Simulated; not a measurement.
# TeK2Cl6, revPBE0: a self-consistent calculation at fixed positions

Program: an electronic-structure code (development build), plane waves with its own PAW datasets. The cell is strained, with displaced atoms. It was generated, and needn't be a real material.

## Input

Lengths are in Å, energies in eV and positions fractional. Keys for the starting density, mixing and convergence are left out.

```yaml
crystal:
  lattice:
    - [-0.213069, 6.860321, 0.002748]
    - [7.179108, -0.213069, -0.053028]
    - [3.520517, 3.321683, -4.922052]
  atoms:
    - { symbol: Te, position: [0.988823, 0.004215, 0.000668] }
    - { symbol: K, position: [0.248719, 0.745137, 0.505999] }
    - { symbol: K, position: [0.748651, 0.248283, 0.492393] }
    - { symbol: Cl, position: [0.249437, 0.252018, 0.506702] }
    - { symbol: Cl, position: [0.749738, 0.7614, 0.489134] }
    - { symbol: Cl, position: [0.25496, 0.24846, 0.003186] }
    - { symbol: Cl, position: [0.249158, 0.748127, 0.007114] }
    - { symbol: Cl, position: [0.752665, 0.746458, 0.996258] }
    - { symbol: Cl, position: [0.741705, 0.252914, 0.99095] }
kpoints:
  mp_grid: { grid: [2, 2, 2], shift: [0, 0, 0] }
magnetization:
  spin_polarized: false
scf:
  occupations: { method: fermi_dirac }
hamiltonian:
  pseudopotentials: { kind: paw }
  xc: revpbe0
basis:
  ecutwfc: 420
```

## Result

The hybrid ran on the mesh above. Its free energy and density were then corrected to a 3×3×4 mesh, by adding the change that a revPBE run showed between the two meshes.

- Free energy: -16575.4275 eV per cell, -1841.7142 eV per atom (its zero depends on the PAW datasets)
- Valence electrons: 76
- k-points at the start of the run: 8
- Spin: not polarised

Electrons near each atom are the smooth valence density's integral over a sphere (radii in Å: Te 1.40, K 1.40, Cl 1.28). The spheres may overlap, only waves up to 11 Å⁻¹ are summed, and the values aren't ionic charges.

| Atom | Electrons |
|---|---|
| Te 1 | 13.98 |
| K 2 | 7.79 |
| K 3 | 7.79 |
| Cl 4 | 6.29 |
| Cl 5 | 6.30 |
| Cl 6 | 6.27 |
| Cl 7 | 6.22 |
| Cl 8 | 6.29 |
| Cl 9 | 6.24 |

Long-wave Fourier components of the smooth valence density, as its integral over the cell times exp(-iG·r), in electrons:

| h k l | d, Å | Re | Im |
|---|---|---|---|
| 0 1 1 | 5.826 | 13.2 | -0.40 |
| 0 1 0 | 5.743 | 13.1 | -0.36 |
| 1 0 0 | 5.614 | 12.7 | 0.82 |
| 1 0 1 | 5.613 | 13.1 | 0.80 |
| 1 -1 0 | 5.110 | 9.73 | 1.09 |
| 0 0 1 | 4.896 | 9.66 | -0.18 |
| 1 1 1 | 4.809 | 9.49 | 0.14 |
| 0 2 1 | 3.584 | 13.2 | -0.97 |
| 1 -1 -1 | 3.555 | 13.1 | -0.01 |
| 1 -1 1 | 3.517 | 13.1 | -0.27 |
| 1 1 2 | 3.448 | 12.9 | 1.26 |
| 2 0 1 | 3.425 | 12.9 | 1.65 |
| 1 1 0 | 3.414 | 12.9 | 1.37 |
| 1 -2 -1 | 3.104 | 9.41 | 1.20 |

This state isn't known to be the ground state.
